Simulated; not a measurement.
# Mn2O4, PBE: a self-consistent calculation at fixed positions

Program: an electronic-structure code (development build), plane waves with its own PAW datasets. The cell is a known structure type with other elements put in, at an estimated volume. It was generated, and needn't be a real material.

## Input

Lengths are in Å, energies in eV and positions fractional. Keys for the starting density, mixing and convergence are left out.

```yaml
crystal:
  lattice:
    - [4.53070036, 0.0, 0.0]
    - [0.0, 4.53070036, 0.0]
    - [0.0, 0.0, 2.97826348]
  atoms:
    - { symbol: Mn, position: [0.0, 0.0, 0.0], spin: 4.5 }
    - { symbol: Mn, position: [0.5, 0.5, 0.5], spin: -4.5 }
    - { symbol: O, position: [0.304, 0.304, 0.0] }
    - { symbol: O, position: [0.696, 0.696, 0.0] }
    - { symbol: O, position: [0.804, 0.196, 0.5] }
    - { symbol: O, position: [0.196, 0.804, 0.5] }
kpoints:
  mp_grid: { grid: [4, 4, 6], shift: [0.0, 0.0, 0.0] }
magnetization:
  spin_polarized: true
scf:
  occupations: { method: fermi_dirac }
hamiltonian:
  pseudopotentials: { kind: paw }
  xc: pbe
basis:
  ecutwfc: 420
```

## Result

- Free energy: -10067.3608 eV per cell, -1677.8935 eV per atom (its zero depends on the PAW datasets)
- Energy extrapolated to zero smearing: -10067.3420 eV per cell
- Valence electrons: 54
- k-points at the start of the run: 28
- Spin: collinear
- Total spin moment of the cell: about 0.0 μB

Electrons near each atom are the smooth valence density's integral over a sphere (radii in Å: Mn 1.40, O 0.95). The spheres may overlap, only waves up to 11 Å⁻¹ are summed, and the values aren't ionic charges. The spin moments are the program's own, from other spheres that don't overlap.

| Atom | Electrons | Spin moment, μB |
|---|---|---|
| Mn 1 | 15.29 | 2.36 |
| Mn 2 | 15.29 | -2.36 |
| O 3 | 5.65 | -0.04 |
| O 4 | 5.65 | -0.04 |
| O 5 | 5.65 | 0.04 |
| O 6 | 5.65 | 0.04 |

Long-wave Fourier components of the smooth valence density, as its integral over the cell times exp(-iG·r), in electrons:

| h k l | d, Å | Re | Im |
|---|---|---|---|
| 1 1 0 | 3.204 | 23.0 | 0.00 |
| 1 -1 0 | 3.204 | 23.0 | 0.00 |
| 0 1 1 | 2.489 | 12.9 | 0.00 |
| 0 1 -1 | 2.489 | 12.9 | 0.00 |
| 1 0 1 | 2.489 | 12.9 | 0.00 |
| 1 0 -1 | 2.489 | 12.9 | 0.00 |
| 0 2 0 | 2.265 | 5.92 | 0.00 |
| 2 0 0 | 2.265 | 5.92 | 0.00 |
| 1 1 1 | 2.181 | -11.9 | 0.00 |
| 1 1 -1 | 2.181 | -11.9 | 0.00 |
| 1 -1 1 | 2.181 | 11.9 | 0.00 |
| 1 -1 -1 | 2.181 | 11.9 | 0.00 |
| 1 2 0 | 2.026 | 7.24 | 0.00 |
| 1 -2 0 | 2.026 | -7.24 | 0.00 |

This state isn't known to be the ground state.
